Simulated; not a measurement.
# Pt2Ni2As2S4, a composed functional: a self-consistent calculation at fixed positions

Program: an electronic-structure code (development build), plane waves with its own PAW datasets. The cell is a known structure type with other elements put in, at an estimated volume. It was generated, and needn't be a real material.

## Input

Lengths are in Å, energies in eV and positions fractional. Keys for the starting density, mixing and convergence are left out.

```yaml
crystal:
  lattice:
    - [-5.77920705, 0.0, 0.0]
    - [0.0, 0.0, 3.70927904]
    - [0.0, 7.83925991, 1.85463952]
  atoms:
    - { symbol: Pt, position: [0.75, 0.873, 0.36] }
    - { symbol: Pt, position: [0.25, 0.233, 0.64] }
    - { symbol: Ni, position: [0.751, 0.598, 0.908] }
    - { symbol: Ni, position: [0.251, 0.506, 0.092] }
    - { symbol: As, position: [0.133, 0.822, 0.46] }
    - { symbol: As, position: [0.633, 0.282, 0.54] }
    - { symbol: S, position: [0.35, 0.634, 0.832] }
    - { symbol: S, position: [0.85, 0.466, 0.168] }
    - { symbol: S, position: [0.35, 0.934, 0.232] }
    - { symbol: S, position: [0.85, 0.166, 0.768] }
kpoints:
  mp_grid: { grid: [3, 5, 3], shift: [0.5, 0.5, 0.0] }
magnetization:
  spin_polarized: false
scf:
  occupations: { method: cold, width: 0.1146 }
  lower_state_search: "off"
hamiltonian:
  pseudopotentials: { kind: paw }
  xc: { exchange: b88, correlation: pbe }
basis:
  ecutwfc: 420
```

## Result

- Free energy: -50181.2498 eV per cell, -5018.1250 eV per atom (its zero depends on the PAW datasets)
- Energy extrapolated to zero smearing: -50181.2529 eV per cell
- Valence electrons: 126
- k-points at the start of the run: 23
- Spin: not polarised

Electrons near each atom are the smooth valence density's integral over a sphere (radii in Å: Pt 1.40, Ni 1.38, As 1.40, S 1.32). The spheres may overlap, only waves up to 11 Å⁻¹ are summed, and the values aren't ionic charges.

| Atom | Electrons |
|---|---|
| Pt 1 | 17.30 |
| Pt 2 | 17.30 |
| Ni 3 | 17.94 |
| Ni 4 | 17.94 |
| As 5 | 14.55 |
| As 6 | 14.55 |
| S 7 | 5.52 |
| S 8 | 5.52 |
| S 9 | 5.57 |
| S 10 | 5.57 |

Long-wave Fourier components of the smooth valence density, as its integral over the cell times exp(-iG·r), in electrons:

| h k l | d, Å | Re | Im |
|---|---|---|---|
| 0 0 1 | 7.839 | -12.9 | 0.00 |
| 1 0 1 | 4.652 | -0.57 | -3.44 |
| 1 0 -1 | 4.652 | 0.57 | 3.44 |
| 0 0 2 | 3.920 | 16.8 | 0.00 |
| 0 1 0 | 3.610 | -14.8 | 4.94 |
| 0 1 1 | 3.610 | -14.8 | 4.94 |
| 1 0 2 | 3.244 | -38.0 | 4.81 |
| 1 0 -2 | 3.244 | 38.0 | -4.81 |
| 1 1 0 | 3.062 | -4.17 | 12.1 |
| 1 1 1 | 3.062 | 4.16 | -12.1 |
| 1 -1 0 | 3.062 | 10.6 | -6.65 |
| 1 -1 -1 | 3.062 | -10.6 | 6.65 |
| 0 1 2 | 3.025 | -46.4 | 15.8 |
| 0 1 -1 | 3.025 | -46.4 | 15.8 |

This state isn't known to be the ground state.
